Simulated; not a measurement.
# Si2Cu2Er2, PBEsol: a self-consistent calculation at fixed positions

Program: an electronic-structure code (development build), plane waves with its own PAW datasets. The cell is a slab in vacuum. It was generated, and needn't be a real material.

## Input

Lengths are in Å, energies in eV and positions fractional. Keys for the starting density, mixing and convergence are left out.

```yaml
crystal:
  lattice:
    - [4.02327, 0.0, 0.0]
    - [-2.052803, -3.395388, 0.0]
    - [0.0, 0.0, 20.044396]
  atoms:
    - { symbol: Si, position: [0.696043, 0.387976, 0.225159] }
    - { symbol: Si, position: [0.340581, 0.671852, 0.046574] }
    - { symbol: Cu, position: [0.673397, 0.33029, 0.046228] }
    - { symbol: Cu, position: [0.332584, 0.70853, 0.223323] }
    - { symbol: Er, position: [0.001786, 0.068929, 0.311741] }
    - { symbol: Er, position: [0.028693, 0.037877, 0.135865] }
kpoints:
  mp_grid: { grid: [5, 5, 1], shift: [0.0, 0.5, 0.0] }
magnetization:
  spin_polarized: false
scf:
  occupations: { method: fermi_dirac, width: 0.0108 }
  lower_state_search: "off"
hamiltonian:
  pseudopotentials: { kind: paw }
  xc: pbesol
basis:
  ecutwfc: 420
```

## Result

- Free energy: -38365.5363 eV per cell, -6394.2561 eV per atom (its zero depends on the PAW datasets)
- Energy extrapolated to zero smearing: -38365.5227 eV per cell
- Valence electrons: 90
- k-points at the start of the run: 13
- Spin: not polarised

Electrons near each atom are the smooth valence density's integral over a sphere (radii in Å: Si 1.40, Cu 1.40, Er 1.40). The spheres may overlap, only waves up to 11 Å⁻¹ are summed, and the values aren't ionic charges.

| Atom | Electrons |
|---|---|
| Si 1 | 3.76 |
| Si 2 | 3.42 |
| Cu 3 | 18.80 |
| Cu 4 | 19.07 |
| Er 5 | 20.06 |
| Er 6 | 20.14 |

Long-wave Fourier components of the smooth valence density, as its integral over the cell times exp(-iG·r), in electrons:

| h k l | d, Å | Re | Im |
|---|---|---|---|
| 0 0 1 | 20.044 | 31.7 | -65.5 |
| 0 0 2 | 10.022 | -20.3 | -25.5 |
| 0 0 3 | 6.681 | 5.01 | -0.49 |
| 0 0 4 | 5.011 | 5.98 | -19.5 |
| 0 0 5 | 4.009 | -7.92 | -8.97 |
| 1 -1 0 | 3.480 | 9.47 | 5.22 |
| 1 0 0 | 3.443 | 15.3 | -2.53 |
| 1 -1 1 | 3.429 | 6.85 | -22.4 |
| 1 -1 -1 | 3.429 | -18.3 | -0.13 |
| 0 1 0 | 3.395 | 16.3 | -8.58 |
| 1 0 1 | 3.393 | -15.0 | -7.82 |
| 1 0 -1 | 3.393 | 5.88 | 23.9 |
| 0 1 1 | 3.348 | -2.49 | -26.4 |
| 0 1 -1 | 3.348 | -5.13 | 7.88 |

This state isn't known to be the ground state.
